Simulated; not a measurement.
# Zr2Sn2Te8, PBE: a self-consistent calculation at fixed positions

Program: an electronic-structure code (development build), plane waves with its own PAW datasets. The cell is a known structure type with other elements put in, then strained and with its atoms displaced. It was generated, and needn't be a real material.

## Input

Lengths are in Å, energies in eV and positions fractional. Keys for the starting density, mixing and convergence are left out.

```yaml
crystal:
  lattice:
    - [3.918967, -0.02134, -0.032286]
    - [2.002197, -7.840918, 0.121434]
    - [0.089211, 0.189929, -10.688971]
  atoms:
    - { symbol: Zr, position: [0.278017, 0.316217, 0.204581] }
    - { symbol: Zr, position: [0.672923, 0.733279, 0.709002] }
    - { symbol: Sn, position: [0.157134, 0.566014, 0.062509] }
    - { symbol: Sn, position: [0.730599, 0.445738, 0.560825] }
    - { symbol: Te, position: [0.066426, 0.024111, 0.254724] }
    - { symbol: Te, position: [0.955869, 0.008904, 0.749904] }
    - { symbol: Te, position: [0.835927, 0.20712, 0.02616] }
    - { symbol: Te, position: [0.04831, 0.818065, 0.561327] }
    - { symbol: Te, position: [0.829027, 0.538257, 0.313395] }
    - { symbol: Te, position: [0.296335, 0.413221, 0.768128] }
    - { symbol: Te, position: [0.356226, 0.246229, 0.510005] }
    - { symbol: Te, position: [0.671093, 0.72317, 0.010231] }
kpoints:
  mp_grid: { grid: [5, 3, 2], shift: [0.5, 0.5, 0.0] }
magnetization:
  spin_polarized: false
scf:
  occupations: { method: fermi_dirac }
  lower_state_search: "off"
hamiltonian:
  pseudopotentials: { kind: paw }
  xc: pbe
basis:
  ecutwfc: 420
```

## Result

- Free energy: -76249.5843 eV per cell, -6354.1320 eV per atom (its zero depends on the PAW datasets)
- Energy extrapolated to zero smearing: -76249.5444 eV per cell
- Valence electrons: 180
- k-points at the start of the run: 16
- Spin: not polarised

Electrons near each atom are the smooth valence density's integral over a sphere (radii in Å: Zr 1.40, Sn 1.40, Te 1.40). The spheres may overlap, only waves up to 11 Å⁻¹ are summed, and the values aren't ionic charges.

| Atom | Electrons |
|---|---|
| Zr 1 | 10.47 |
| Zr 2 | 10.38 |
| Sn 3 | 13.03 |
| Sn 4 | 12.64 |
| Te 5 | 14.07 |
| Te 6 | 14.30 |
| Te 7 | 14.15 |
| Te 8 | 14.54 |
| Te 9 | 14.41 |
| Te 10 | 14.16 |
| Te 11 | 14.34 |
| Te 12 | 14.70 |

Long-wave Fourier components of the smooth valence density, as its integral over the cell times exp(-iG·r), in electrons:

| h k l | d, Å | Re | Im |
|---|---|---|---|
| 0 0 1 | 10.683 | -3.45 | 4.19 |
| 0 1 0 | 7.826 | -18.8 | -6.40 |
| 0 1 -1 | 6.423 | 9.96 | -1.67 |
| 0 1 1 | 6.209 | -12.6 | 8.97 |
| 0 0 2 | 5.341 | -0.02 | -29.2 |
| 0 1 -2 | 4.487 | -15.2 | 1.44 |
| 0 1 2 | 4.341 | -7.16 | 4.45 |
| 0 2 0 | 3.913 | -0.06 | 1.70 |
| 1 1 0 | 3.811 | 0.34 | 5.01 |
| 1 0 0 | 3.791 | 26.5 | 5.78 |
| 0 2 -1 | 3.717 | 13.0 | -16.6 |
| 0 2 1 | 3.633 | -24.6 | -29.4 |
| 1 0 1 | 3.601 | -2.62 | -3.03 |
| 1 1 1 | 3.599 | -15.6 | 8.13 |

This state isn't known to be the ground state.
